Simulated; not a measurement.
# TbAl2Ge2, PBE: a self-consistent calculation at fixed positions

Program: an electronic-structure code (development build), plane waves with its own PAW datasets. The cell is strained, with displaced atoms. It was generated, and needn't be a real material.

## Input

Lengths are in Å, energies in eV and positions fractional. Keys for the starting density, mixing and convergence are left out.

```yaml
crystal:
  lattice:
    - [4.248369, -0.009631, -0.005504]
    - [-2.132525, 3.673761, 0.020187]
    - [-0.008652, 0.031641, 6.667828]
  atoms:
    - { symbol: Tb, position: [0.99878, 0.007777, 0.030663] }
    - { symbol: Al, position: [0.276822, 0.627735, 0.661189] }
    - { symbol: Al, position: [0.704923, 0.371758, 0.361558] }
    - { symbol: Ge, position: [0.340388, 0.698577, 0.274647] }
    - { symbol: Ge, position: [0.66727, 0.275792, 0.728092] }
kpoints:
  mp_grid: { grid: [5, 5, 3], shift: [0.0, 0.0, 0.5] }
magnetization:
  spin_polarized: false
scf:
  occupations: { method: fermi_dirac }
  lower_state_search: "off"
hamiltonian:
  pseudopotentials: { kind: paw }
  xc: pbe
basis:
  ecutwfc: 420
```

## Result

- Free energy: -19605.3241 eV per cell, -3921.0648 eV per atom (its zero depends on the PAW datasets)
- Energy extrapolated to zero smearing: -19604.8890 eV per cell
- Valence electrons: 53
- k-points at the start of the run: 38
- Spin: not polarised

Electrons near each atom are the smooth valence density's integral over a sphere (radii in Å: Tb 1.40, Al 1.40, Ge 1.40). The spheres may overlap, only waves up to 11 Å⁻¹ are summed, and the values aren't ionic charges.

| Atom | Electrons |
|---|---|
| Tb 1 | 16.88 |
| Al 2 | 2.22 |
| Al 3 | 2.27 |
| Ge 4 | 13.27 |
| Ge 5 | 13.28 |

Long-wave Fourier components of the smooth valence density, as the integral over the cell of the density times exp(-iG·r), in electrons:

| h k l | d, Å | Re | Im |
|---|---|---|---|
| 0 0 1 | 6.668 | 10.2 | -3.00 |
| 1 -1 0 | 3.684 | -2.96 | 2.30 |
| 1 0 0 | 3.669 | 1.74 | 0.37 |
| 0 1 0 | 3.669 | 6.78 | -1.09 |
| 0 0 2 | 3.334 | -8.55 | -4.36 |
| 1 -1 -1 | 3.234 | 1.17 | 4.38 |
| 0 1 1 | 3.227 | 31.8 | -1.47 |
| 1 0 1 | 3.218 | -2.40 | -1.77 |
| 1 -1 1 | 3.215 | 27.8 | -3.48 |
| 1 0 -1 | 3.211 | 29.8 | 2.02 |
| 0 1 -1 | 3.201 | -5.33 | 0.19 |
| 1 -1 -2 | 2.481 | 23.9 | 2.87 |
| 0 1 2 | 2.479 | 8.32 | -4.27 |
| 1 0 2 | 2.471 | 21.7 | -4.15 |

This state isn't known to be the ground state. Spin polarisation was switched off, and a magnetic state may lie much lower.
